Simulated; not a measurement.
# O5B2Sc2, r2SCAN: a self-consistent calculation at fixed positions

Program: an electronic-structure code (development build), plane waves with its own PAW datasets. The cell is a crystal's, with a point defect. It was generated, and needn't be a real material.

## Input

Lengths are in Å, energies in eV and positions fractional. Keys for the starting density, mixing and convergence are left out.

```yaml
crystal:
  lattice:
    - [4.846948, -0.017167, 0.014171]
    - [-2.438341, 4.245106, -0.030432]
    - [-2.413245, 1.391873, 5.20744]
  atoms:
    - { symbol: O, position: [0.944969, 0.758081, 0.749853] }
    - { symbol: O, position: [0.261573, 0.44327, 0.772577] }
    - { symbol: O, position: [0.5421, 0.054708, 0.737842] }
    - { symbol: O, position: [0.996948, 0.223367, 0.236567] }
    - { symbol: O, position: [0.486524, 0.972111, 0.252458] }
    - { symbol: B, position: [0.25806, 0.761096, 0.733097] }
    - { symbol: B, position: [0.781888, 0.265486, 0.274564] }
    - { symbol: Sc, position: [0.029594, 0.019319, 0.987801] }
    - { symbol: Sc, position: [0.496311, 0.468762, 0.510617] }
kpoints:
  mp_grid: { grid: [5, 5, 4], shift: [0.0, 0.5, 0.5] }
magnetization:
  spin_polarized: false
scf:
  occupations: { method: fermi_dirac, width: 0.1139 }
  lower_state_search: "off"
hamiltonian:
  pseudopotentials: { kind: paw }
  xc: r2scan
basis:
  ecutwfc: 500
```

## Result

- Free energy: -7448.1346 eV per cell, -827.5705 eV per atom (its zero depends on the PAW datasets)
- Energy extrapolated to zero smearing: -7448.1341 eV per cell
- Valence electrons: 58
- k-points at the start of the run: 50
- Spin: not polarised

Electrons near each atom are the smooth valence density's integral over a sphere (radii in Å: O 0.95, B 1.15, Sc 1.40). The spheres may overlap, only waves up to 11 Å⁻¹ are summed, and the values aren't ionic charges.

| Atom | Electrons |
|---|---|
| O 1 | 5.80 |
| O 2 | 5.86 |
| O 3 | 5.91 |
| O 4 | 5.98 |
| O 5 | 5.83 |
| B 6 | 4.15 |
| B 7 | 4.56 |
| Sc 8 | 9.74 |
| Sc 9 | 9.55 |

Long-wave Fourier components of the smooth valence density, as its integral over the cell times exp(-iG·r), in electrons:

| h k l | d, Å | Re | Im |
|---|---|---|---|
| 0 0 1 | 5.222 | 0.16 | 6.45 |
| 0 1 0 | 4.101 | 6.19 | -5.17 |
| 1 -1 -1 | 4.064 | -4.90 | -2.71 |
| 1 0 0 | 4.051 | -0.31 | -3.74 |
| 1 -1 0 | 3.731 | 5.93 | 3.20 |
| 0 1 1 | 3.709 | 4.70 | -4.92 |
| 1 0 -1 | 3.698 | 10.2 | -1.32 |
| 0 1 -1 | 2.892 | 17.9 | 4.44 |
| 1 0 1 | 2.862 | 16.2 | -2.49 |
| 1 -1 -2 | 2.856 | 18.8 | -6.36 |
| 0 0 2 | 2.611 | -11.3 | 0.25 |
| 1 -1 1 | 2.528 | 5.72 | 4.94 |
| 1 0 -2 | 2.511 | -0.85 | -0.82 |
| 0 1 2 | 2.506 | -4.81 | -0.03 |

This state isn't known to be the ground state.
